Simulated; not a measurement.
# Li2Nb2O6, PBE: a self-consistent calculation at fixed positions

Program: an electronic-structure code (development build), plane waves with its own PAW datasets. The cell is strained, with displaced atoms. It was generated, and needn't be a real material.

## Input

Lengths are in Å, energies in eV and positions fractional. Keys for the starting density, mixing and convergence are left out.

```yaml
crystal:
  lattice:
    - [5.024059, -0.040405, -0.100865]
    - [-2.547021, 4.553495, 0.053486]
    - [-2.61209, 1.53439, 4.557669]
  atoms:
    - { symbol: Li, position: [0.278941, 0.736491, 0.835806] }
    - { symbol: Li, position: [0.793529, 0.240763, 0.349148] }
    - { symbol: Nb, position: [0.997369, 0.017043, 0.013618] }
    - { symbol: Nb, position: [0.50304, 0.480405, 0.518498] }
    - { symbol: O, position: [0.127921, 0.250353, 0.236175] }
    - { symbol: O, position: [0.760392, 0.657297, 0.238536] }
    - { symbol: O, position: [0.350218, 0.861903, 0.251697] }
    - { symbol: O, position: [0.257507, 0.354318, 0.77548] }
    - { symbol: O, position: [0.834936, 0.741, 0.748721] }
    - { symbol: O, position: [0.611116, 0.111094, 0.767511] }
kpoints:
  mp_grid: { grid: [5, 4, 4], shift: [0.0, 0.0, 0.5] }
magnetization:
  spin_polarized: false
scf:
  occupations: { method: fermi_dirac }
  lower_state_search: "off"
hamiltonian:
  pseudopotentials: { kind: paw }
  xc: pbe
basis:
  ecutwfc: 420
```

## Result

- Free energy: -12927.8320 eV per cell, -1292.7832 eV per atom (its zero depends on the PAW datasets)
- Energy extrapolated to zero smearing: -12927.8320 eV per cell
- Valence electrons: 68
- k-points at the start of the run: 40
- Spin: not polarised

Electrons near each atom are the smooth valence density's integral over a sphere (radii in Å: Li 1.40, Nb 1.40, O 0.95). The spheres may overlap, only waves up to 11 Å⁻¹ are summed, and the values aren't ionic charges.

| Atom | Electrons |
|---|---|
| Li 1 | 3.35 |
| Li 2 | 3.07 |
| Nb 3 | 12.89 |
| Nb 4 | 12.13 |
| O 5 | 5.88 |
| O 6 | 5.83 |
| O 7 | 5.79 |
| O 8 | 5.81 |
| O 9 | 5.78 |
| O 10 | 5.90 |

Long-wave Fourier components of the smooth valence density, as its integral over the cell times exp(-iG·r), in electrons:

| h k l | d, Å | Re | Im |
|---|---|---|---|
| 0 0 1 | 4.503 | 2.11 | 0.30 |
| 0 1 0 | 4.296 | 1.02 | -1.11 |
| 1 -1 -1 | 4.247 | 0.59 | 1.93 |
| 1 0 0 | 4.111 | -0.49 | 0.12 |
| 0 1 1 | 3.766 | 17.4 | -0.73 |
| 1 0 -1 | 3.723 | 17.3 | 2.13 |
| 1 -1 0 | 3.641 | 17.6 | 1.20 |
| 1 -1 -2 | 2.731 | 9.79 | 6.00 |
| 0 1 -1 | 2.707 | 9.83 | 2.36 |
| 1 0 1 | 2.628 | 9.30 | -5.96 |
| 1 -2 -1 | 2.607 | 3.72 | 1.61 |
| 1 1 0 | 2.571 | 1.53 | -0.78 |
| 2 -1 -1 | 2.510 | 4.78 | 0.41 |
| 1 0 -2 | 2.333 | -0.25 | 1.16 |

This state isn't known to be the ground state.
